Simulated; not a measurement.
# NdTl3, a composed functional: a self-consistent calculation at fixed positions

Program: an electronic-structure code (development build), plane waves with its own PAW datasets. The cell is a known structure type with other elements put in, then strained and with its atoms displaced. It was generated, and needn't be a real material.

## Input

Lengths are in Å, energies in eV and positions fractional. Keys for the starting density, mixing and convergence are left out.

```yaml
crystal:
  lattice:
    - [4.654905, 0.050932, 0.056448]
    - [0.050932, 4.545693, 0.040031]
    - [0.056448, 0.040031, 4.756388]
  atoms:
    - { symbol: Nd, position: [0.004742, 0.989475, 0.004314] }
    - { symbol: Tl, position: [0.990346, 0.4979, 0.496634] }
    - { symbol: Tl, position: [0.49099, 0.012015, 0.518437] }
    - { symbol: Tl, position: [0.495179, 0.494194, 0.001463] }
kpoints:
  mp_grid: { grid: [4, 4, 4], shift: [0.0, 0.5, 0.0] }
magnetization:
  spin_polarized: false
scf:
  occupations: { method: fermi_dirac, width: 0.0599 }
  lower_state_search: standard
hamiltonian:
  pseudopotentials: { kind: paw }
  xc: { exchange: r2scan, correlation: pbe }
basis:
  ecutwfc: 500
```

## Result

- Free energy: -41712.9924 eV per cell, -10428.2481 eV per atom (its zero depends on the PAW datasets)
- Energy extrapolated to zero smearing: -41712.9061 eV per cell
- Valence electrons: 53
- k-points at the start of the run: 32
- Spin: not polarised

Electrons near each atom are the smooth valence density's integral over a sphere (radii in Å: Nd 1.40, Tl 1.40). The spheres may overlap, only waves up to 11 Å⁻¹ are summed, and the values aren't ionic charges.

| Atom | Electrons |
|---|---|
| Nd 1 | 11.58 |
| Tl 2 | 11.39 |
| Tl 3 | 11.38 |
| Tl 4 | 11.40 |

Long-wave Fourier components of the smooth valence density, as its integral over the cell times exp(-iG·r), in electrons:

| h k l | d, Å | Re | Im |
|---|---|---|---|
| 0 0 1 | 4.755 | 0.18 | 0.57 |
| 1 0 0 | 4.653 | 0.07 | -0.56 |
| 0 1 0 | 4.544 | -0.01 | -0.56 |
| 1 0 1 | 3.366 | -0.37 | -1.69 |
| 0 1 1 | 3.313 | -0.27 | 1.80 |
| 1 1 0 | 3.287 | -0.41 | 0.35 |
| 1 0 -1 | 3.287 | -0.53 | 0.67 |
| 0 1 -1 | 3.258 | -0.46 | -0.05 |
| 1 -1 0 | 3.216 | -0.42 | -2.06 |
| 1 1 1 | 2.741 | 24.3 | 0.16 |
| 1 -1 1 | 2.670 | 23.5 | -0.25 |
| 1 1 -1 | 2.668 | 23.5 | 1.70 |
| 1 -1 -1 | 2.659 | 23.2 | 1.27 |
| 0 0 2 | 2.377 | 19.8 | -1.30 |

This state isn't known to be the ground state.
